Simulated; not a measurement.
# Tm4Ir4, PBE: a self-consistent calculation at fixed positions

Program: an electronic-structure code (development build), plane waves with its own PAW datasets. The cell is a crystal's, with a point defect. It was generated, and needn't be a real material.

## Input

Lengths are in Å, energies in eV and positions fractional. Keys for the starting density, mixing and convergence are left out.

```yaml
crystal:
  lattice:
    - [3.024788, 4.967349, -0.033997]
    - [-3.070602, 4.9938, -0.000554]
    - [-0.027755, -0.016555, 5.349227]
  atoms:
    - { symbol: Tm, position: [0.007578, 0.976181, 0.000525] }
    - { symbol: Ir, position: [0.00976, 0.498015, 0.006894] }
    - { symbol: Ir, position: [0.533821, 0.977348, 0.994133] }
    - { symbol: Ir, position: [0.520938, 0.466785, 0.006634] }
    - { symbol: Tm, position: [0.170568, 0.15225, 0.503598] }
    - { symbol: Tm, position: [0.163676, 0.658183, 0.493359] }
    - { symbol: Tm, position: [0.673238, 0.151106, 0.494036] }
    - { symbol: Ir, position: [0.638964, 0.675398, 0.516553] }
kpoints:
  mp_grid: { grid: [4, 4, 4], shift: [0.0, 0.0, 0.0] }
magnetization:
  spin_polarized: false
scf:
  occupations: { method: fermi_dirac }
  lower_state_search: "off"
hamiltonian:
  pseudopotentials: { kind: paw }
  xc: pbe
basis:
  ecutwfc: 420
```

## Result

- Free energy: -99386.0901 eV per cell, -12423.2613 eV per atom (its zero depends on the PAW datasets)
- Energy extrapolated to zero smearing: -99385.3518 eV per cell
- Valence electrons: 160
- k-points at the start of the run: 36
- Spin: not polarised

Electrons near each atom are the smooth valence density's integral over a sphere (radii in Å: Tm 1.40, Ir 1.40). The spheres may overlap, only waves up to 11 Å⁻¹ are summed, and the values aren't ionic charges.

| Atom | Electrons |
|---|---|
| Tm 1 | 21.16 |
| Ir 2 | 15.75 |
| Ir 3 | 15.75 |
| Ir 4 | 15.71 |
| Tm 5 | 21.11 |
| Tm 6 | 21.15 |
| Tm 7 | 21.15 |
| Ir 8 | 15.76 |

Long-wave Fourier components of the smooth valence density, as its integral over the cell times exp(-iG·r), in electrons:

| h k l | d, Å | Re | Im |
|---|---|---|---|
| 0 0 1 | 5.349 | -11.3 | -0.42 |
| 0 1 0 | 5.220 | 11.4 | -1.22 |
| 1 0 0 | 5.178 | 7.50 | -2.96 |
| 1 1 0 | 4.980 | 8.80 | 9.51 |
| 0 1 1 | 3.747 | -0.68 | 6.08 |
| 1 0 -1 | 3.744 | 5.05 | 9.56 |
| 0 1 -1 | 3.725 | 1.05 | 3.92 |
| 1 0 1 | 3.697 | 3.64 | 7.13 |
| 1 1 -1 | 3.657 | -0.31 | 1.06 |
| 1 1 1 | 3.633 | 5.19 | -2.45 |
| 1 -1 0 | 3.047 | -0.57 | 1.03 |
| 1 2 0 | 2.927 | -0.04 | -1.28 |
| 2 1 0 | 2.905 | -0.94 | 3.10 |
| 0 0 2 | 2.675 | 93.3 | -1.10 |

This state isn't known to be the ground state.
